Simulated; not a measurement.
# Zn2Se2, a composed functional: a self-consistent calculation at fixed positions

Program: an electronic-structure code (development build), plane waves with its own PAW datasets. The cell is a known structure type with other elements put in, then strained and with its atoms displaced. It was generated, and needn't be a real material.

## Input

Lengths are in Å, energies in eV and positions fractional. Keys for the starting density, mixing and convergence are left out.

```yaml
crystal:
  lattice:
    - [3.849365, 0.000206, -0.007499]
    - [-1.924504, 3.319174, -0.001009]
    - [-0.012287, -0.009002, 6.304863]
  atoms:
    - { symbol: Zn, position: [0.364672, 0.725718, 0.983202] }
    - { symbol: Zn, position: [0.661864, 0.385137, 0.508777] }
    - { symbol: Se, position: [0.38151, 0.708162, 0.39744] }
    - { symbol: Se, position: [0.672914, 0.348546, 0.897904] }
kpoints:
  mp_grid: { grid: [5, 5, 3], shift: [0.5, 0.0, 0.0] }
magnetization:
  spin_polarized: false
scf:
  occupations: { method: fermi_dirac }
  lower_state_search: "off"
hamiltonian:
  pseudopotentials: { kind: paw }
  xc: { exchange: r2scan, correlation: pbesol }
basis:
  ecutwfc: 500
```

## Result

- Free energy: -17632.0161 eV per cell, -4408.0040 eV per atom (its zero depends on the PAW datasets)
- Energy extrapolated to zero smearing: -17632.0161 eV per cell
- Valence electrons: 56
- k-points at the start of the run: 38
- Spin: not polarised

Electrons near each atom are the smooth valence density's integral over a sphere (radii in Å: Zn 1.40, Se 1.40). The spheres may overlap, only waves up to 11 Å⁻¹ are summed, and the values aren't ionic charges.

| Atom | Electrons |
|---|---|
| Zn 1 | 11.68 |
| Zn 2 | 11.69 |
| Se 3 | 15.44 |
| Se 4 | 15.50 |

Long-wave Fourier components of the smooth valence density, as its integral over the cell times exp(-iG·r), in electrons:

| h k l | d, Å | Re | Im |
|---|---|---|---|
| 0 0 1 | 6.305 | -0.06 | 1.67 |
| 1 0 0 | 3.330 | -24.6 | 3.31 |
| 1 -1 0 | 3.330 | -17.9 | -2.01 |
| 0 1 0 | 3.319 | -17.8 | 4.66 |
| 0 0 2 | 3.152 | 23.4 | 22.5 |
| 1 0 -1 | 2.950 | 11.1 | -0.72 |
| 1 -1 -1 | 2.947 | -15.2 | -0.29 |
| 1 -1 1 | 2.942 | 7.48 | -1.40 |
| 0 1 -1 | 2.941 | -8.76 | 0.84 |
| 1 0 1 | 2.939 | -8.61 | 1.13 |
| 0 1 1 | 2.934 | 13.2 | -4.24 |
| 1 0 -2 | 2.295 | -11.4 | 12.2 |
| 1 -1 -2 | 2.292 | -6.06 | 6.91 |
| 0 1 -2 | 2.289 | -5.18 | 9.34 |

This state isn't known to be the ground state.
